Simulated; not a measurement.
# Zr4S4, a composed functional +U: a self-consistent calculation at fixed positions

Program: an electronic-structure code (development build), plane waves with its own PAW datasets. The cell is a crystal's, with a point defect. It was generated, and needn't be a real material.

## Input

Lengths are in Å, energies in eV and positions fractional. Keys for the starting density, mixing and convergence are left out.

```yaml
crystal:
  lattice:
    - [7.282318, 0.083814, 0.131024]
    - [0.041907, 3.635651, -0.028719]
    - [0.116445, -0.051047, 6.389494]
  atoms:
    - { symbol: Zr, position: [0.979669, 0.449324, 0.179936] }
    - { symbol: Zr, position: [0.492713, 0.466378, 0.206286] }
    - { symbol: S, position: [0.243054, 0.976854, 0.813331] }
    - { symbol: Zr, position: [0.745515, 0.985642, 0.818825] }
    - { symbol: Zr, position: [0.025756, 0.533544, 0.70985] }
    - { symbol: S, position: [0.509683, 0.518662, 0.701774] }
    - { symbol: S, position: [0.268458, 0.953963, 0.285329] }
    - { symbol: S, position: [0.721495, 0.00808, 0.288977] }
kpoints:
  mp_grid: { grid: [3, 5, 3], shift: [0.5, 0.0, 0.5] }
magnetization:
  spin_polarized: false
scf:
  occupations: { method: fermi_dirac }
  lower_state_search: "off"
hamiltonian:
  pseudopotentials: { kind: paw }
  xc: { exchange: r2scan, correlation: pbe }
  hubbard:
    projectors: all-electron-ortho-atomic
    sites: [{ species: Zr, l: d, u_eff: 7.36 }]
basis:
  ecutwfc: 500
```

## Result

- Free energy: -20381.4025 eV per cell, -2547.6753 eV per atom (its zero depends on the PAW datasets)
- Energy extrapolated to zero smearing: -20381.3807 eV per cell
- Valence electrons: 72
- k-points at the start of the run: 23
- Spin: not polarised

Electrons near each atom are the smooth valence density's integral over a sphere (radii in Å: Zr 1.40, S 1.32). The spheres may overlap, only waves up to 11 Å⁻¹ are summed, and the values aren't ionic charges.

| Atom | Electrons |
|---|---|
| Zr 1 | 9.83 |
| Zr 2 | 10.06 |
| S 3 | 5.51 |
| Zr 4 | 10.10 |
| Zr 5 | 10.15 |
| S 6 | 5.44 |
| S 7 | 5.62 |
| S 8 | 5.69 |

Eigenvalues of the Hubbard occupation matrices (for one spin):

- Zr 1 4d: 0.08 0.09 0.11 0.19 0.84
- Zr 2 4d: 0.08 0.10 0.11 0.24 0.84
- Zr 4 4d: 0.09 0.10 0.11 0.28 0.84
- Zr 5 4d: 0.09 0.10 0.13 0.24 0.80

Long-wave Fourier components of the smooth valence density, as its integral over the cell times exp(-iG·r), in electrons:

| h k l | d, Å | Re | Im |
|---|---|---|---|
| 1 0 0 | 7.277 | 3.17 | 4.44 |
| 0 0 1 | 6.386 | 6.67 | -0.11 |
| 1 0 1 | 4.889 | -1.41 | 8.70 |
| 1 0 -1 | 4.715 | 3.05 | -3.32 |
| 2 0 0 | 3.639 | 6.81 | -1.44 |
| 0 1 0 | 3.635 | -6.47 | 0.21 |
| 1 1 0 | 3.283 | -2.68 | 4.05 |
| 1 -1 0 | 3.221 | -5.03 | 3.18 |
| 2 0 1 | 3.212 | 4.16 | -4.36 |
| 0 0 2 | 3.193 | -28.9 | -3.07 |
| 0 1 -1 | 3.181 | 5.59 | -6.71 |
| 0 1 1 | 3.137 | -4.23 | 3.94 |
| 2 0 -1 | 3.113 | -4.89 | 6.76 |
| 1 0 2 | 2.964 | -3.31 | -4.12 |

A later search on this cell and these settings reached a state 4.0 meV per atom lower, so the state above isn't the ground state.
